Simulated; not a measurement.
# FeRh, PBE: a self-consistent calculation at fixed positions

Program: an electronic-structure code (development build), plane waves with its own PAW datasets. The cell is a known structure type with other elements put in, then strained and with its atoms displaced. It was generated, and needn't be a real material.

## Input

Lengths are in Å, energies in eV and positions fractional. Keys for the starting density, mixing and convergence are left out.

```yaml
crystal:
  lattice:
    - [2.656466, 0.019537, -0.009626]
    - [0.019537, 2.689275, 0.015865]
    - [-0.013612, 0.022435, 3.812989]
  atoms:
    - { symbol: Fe, position: [0.012308, 0.077732, 0.025098] }
    - { symbol: Rh, position: [0.463099, 0.57207, 0.460436] }
kpoints:
  mp_grid: { grid: [7, 7, 5], shift: [0.0, 0.5, 0.5] }
magnetization:
  spin_polarized: false
scf:
  occupations: { method: fermi_dirac }
  lower_state_search: "off"
hamiltonian:
  pseudopotentials: { kind: paw }
  xc: pbe
basis:
  ecutwfc: 420
```

## Result

- Free energy: -10882.8374 eV per cell, -5441.4187 eV per atom (its zero depends on the PAW datasets)
- Energy extrapolated to zero smearing: -10882.7755 eV per cell
- Valence electrons: 33
- k-points at the start of the run: 123
- Spin: not polarised

Electrons near each atom are the smooth valence density's integral over a sphere (radii in Å: Fe 1.40, Rh 1.40). The spheres may overlap, only waves up to 11 Å⁻¹ are summed, and the values aren't ionic charges.

| Atom | Electrons |
|---|---|
| Fe 1 | 15.82 |
| Rh 2 | 16.38 |

Long-wave Fourier components of the smooth valence density, as the integral over the cell of the density times exp(-iG·r), in electrons:

| h k l | d, Å | Re | Im |
|---|---|---|---|
| 0 0 1 | 3.813 | 0.47 | -5.14 |
| 0 1 0 | 2.689 | 0.75 | -0.79 |
| 1 0 0 | 2.656 | 1.27 | -3.02 |
| 0 1 1 | 2.210 | 14.8 | -7.06 |
| 1 0 -1 | 2.187 | 16.6 | 0.60 |
| 0 1 -1 | 2.185 | 14.3 | -7.79 |
| 1 0 1 | 2.172 | 15.4 | 1.35 |
| 0 0 2 | 1.906 | 12.9 | 0.45 |
| 1 1 0 | 1.904 | 12.7 | -5.61 |
| 1 -1 0 | 1.876 | 11.8 | 6.91 |
| 1 1 1 | 1.705 | 0.25 | -4.79 |
| 1 1 -1 | 1.701 | 1.98 | -0.52 |
| 1 -1 -1 | 1.692 | 1.39 | 1.66 |
| 1 -1 1 | 1.674 | 3.76 | -2.16 |

This state isn't known to be the ground state. Spin polarisation was switched off, and a magnetic state may lie much lower.
